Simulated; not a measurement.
# Cu2As2Mg2Ag2S2, PBE: a self-consistent calculation at fixed positions

Program: an electronic-structure code (development build), plane waves with its own PAW datasets. The cell is a stack of two films. It was generated, and needn't be a real material.

## Input

Lengths are in Å, energies in eV and positions fractional. Keys for the starting density, mixing and convergence are left out.

```yaml
crystal:
  lattice:
    - [3.909524, 0.00183, -0.069727]
    - [0.00183, 4.015993, -0.076395]
    - [-0.211221, -0.231419, 11.542472]
  atoms:
    - { symbol: Cu, position: [0.564729, 0.687377, 0.272381] }
    - { symbol: Cu, position: [0.059385, 0.220385, 0.275676] }
    - { symbol: As, position: [0.110599, 0.694579, 0.109071] }
    - { symbol: As, position: [0.558727, 0.138816, 0.439788] }
    - { symbol: Mg, position: [0.076266, 0.645663, 0.412635] }
    - { symbol: Mg, position: [0.574574, 0.129222, 0.137781] }
    - { symbol: Ag, position: [0.877971, 0.168341, 0.661933] }
    - { symbol: Ag, position: [0.338795, 0.7519, 0.880028] }
    - { symbol: S, position: [0.268455, 0.698748, 0.685029] }
    - { symbol: S, position: [0.745377, 0.306544, 0.899665] }
kpoints:
  mp_grid: { grid: [5, 5, 2], shift: [0.5, 0.0, 0.0] }
magnetization:
  spin_polarized: false
scf:
  occupations: { method: fermi_dirac }
  lower_state_search: "off"
hamiltonian:
  pseudopotentials: { kind: paw }
  xc: pbe
basis:
  ecutwfc: 420
```

## Result

- Free energy: -43794.9505 eV per cell, -4379.4950 eV per atom (its zero depends on the PAW datasets)
- Energy extrapolated to zero smearing: -43794.8627 eV per cell
- Valence electrons: 138
- k-points at the start of the run: 26
- Spin: not polarised

Electrons near each atom are the smooth valence density's integral over a sphere (radii in Å: Cu 1.40, As 1.40, Mg 1.40, Ag 1.40, S 1.32). The spheres may overlap, only waves up to 11 Å⁻¹ are summed, and the values aren't ionic charges.

| Atom | Electrons |
|---|---|
| Cu 1 | 18.66 |
| Cu 2 | 18.61 |
| As 3 | 14.00 |
| As 4 | 14.00 |
| Mg 5 | 9.14 |
| Mg 6 | 9.19 |
| Ag 7 | 17.96 |
| Ag 8 | 18.13 |
| S 9 | 5.33 |
| S 10 | 5.17 |

Long-wave Fourier components of the smooth valence density, as its integral over the cell times exp(-iG·r), in electrons:

| h k l | d, Å | Re | Im |
|---|---|---|---|
| 0 0 1 | 11.530 | -3.74 | -26.9 |
| 0 0 2 | 5.765 | -26.9 | 8.49 |
| 0 1 0 | 4.014 | 5.93 | 3.53 |
| 1 0 0 | 3.908 | 0.51 | -5.02 |
| 0 0 3 | 3.844 | 5.25 | 11.1 |
| 0 1 -1 | 3.837 | -7.54 | 15.6 |
| 0 1 1 | 3.745 | -4.81 | 26.7 |
| 1 0 -1 | 3.742 | -4.10 | -17.1 |
| 1 0 1 | 3.661 | -5.69 | -10.8 |
| 0 1 -2 | 3.356 | 15.0 | 11.0 |
| 1 0 -2 | 3.290 | -17.9 | 14.4 |
| 0 1 2 | 3.235 | -11.4 | -4.05 |
| 1 0 2 | 3.182 | 5.57 | -20.1 |
| 0 0 4 | 2.883 | -17.4 | 12.8 |

This state isn't known to be the ground state.
